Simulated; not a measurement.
# YB2Ru3, r2SCAN: a self-consistent calculation at fixed positions

Program: an electronic-structure code (development build), plane waves with its own PAW datasets. The cell matches entry 1510826 of the Crystallography Open Database, at 1.045 times its volume per atom.

## Input

Lengths are in Å, energies in eV and positions fractional. Keys for the starting density, mixing and convergence are left out.

```yaml
crystal:
  lattice:
    - [5.561957, 0.0, 0.0]
    - [-2.780979, 4.816801, 0.0]
    - [0.0, 0.0, 3.072725]
  atoms:
    - { symbol: "Y", position: [0.0, 0.0, 0.0] }
    - { symbol: B, position: [0.3333, 0.6667, 0.0] }
    - { symbol: B, position: [0.6666, 0.3333, 0.0] }
    - { symbol: Ru, position: [0.5, 0.0, 0.5] }
    - { symbol: Ru, position: [0.5, 0.5, 0.5] }
    - { symbol: Ru, position: [0.0, 0.5, 0.5] }
kpoints:
  mp_grid: { grid: [4, 4, 6], shift: [0.0, 0.0, 0.5] }
magnetization:
  spin_polarized: false
scf:
  occupations: { method: cold, width: 0.0133 }
  lower_state_search: "off"
hamiltonian:
  pseudopotentials: { kind: paw }
  xc: r2scan
basis:
  ecutwfc: 500
```

## Result

- Free energy: -21847.8158 eV per cell, -3641.3026 eV per atom (its zero depends on the PAW datasets)
- Energy extrapolated to zero smearing: -21847.8158 eV per cell
- Valence electrons: 65
- k-points at the start of the run: 21
- Spin: not polarised

Electrons near each atom are the smooth valence density's integral over a sphere (radii in Å: Y 1.40, B 1.15, Ru 1.40). The spheres may overlap, only waves up to 11 Å⁻¹ are summed, and the values aren't ionic charges.

| Atom | Electrons |
|---|---|
| Y 1 | 8.88 |
| B 2 | 3.04 |
| B 3 | 3.04 |
| Ru 4 | 15.41 |
| Ru 5 | 15.41 |
| Ru 6 | 15.41 |

Long-wave Fourier components of the smooth valence density, as its integral over the cell times exp(-iG·r), in electrons:

| h k l | d, Å | Re | Im |
|---|---|---|---|
| 0 1 0 | 4.817 | -7.33 | 0.00 |
| 1 0 0 | 4.817 | -7.33 | 0.00 |
| 1 -1 0 | 4.817 | -7.33 | 0.00 |
| 0 0 1 | 3.073 | -21.4 | 0.00 |
| 1 1 0 | 2.781 | -2.01 | 0.00 |
| 1 -2 0 | 2.781 | -2.01 | 0.00 |
| 2 -1 0 | 2.781 | -2.01 | 0.00 |
| 0 1 1 | 2.591 | 11.6 | 0.00 |
| 0 1 -1 | 2.591 | 11.6 | 0.00 |
| 1 0 1 | 2.591 | 11.6 | 0.00 |
| 1 0 -1 | 2.591 | 11.6 | 0.00 |
| 1 -1 1 | 2.591 | 11.6 | 0.00 |
| 1 -1 -1 | 2.591 | 11.6 | 0.00 |
| 0 2 0 | 2.408 | 25.6 | 0.00 |

This state isn't known to be the ground state.
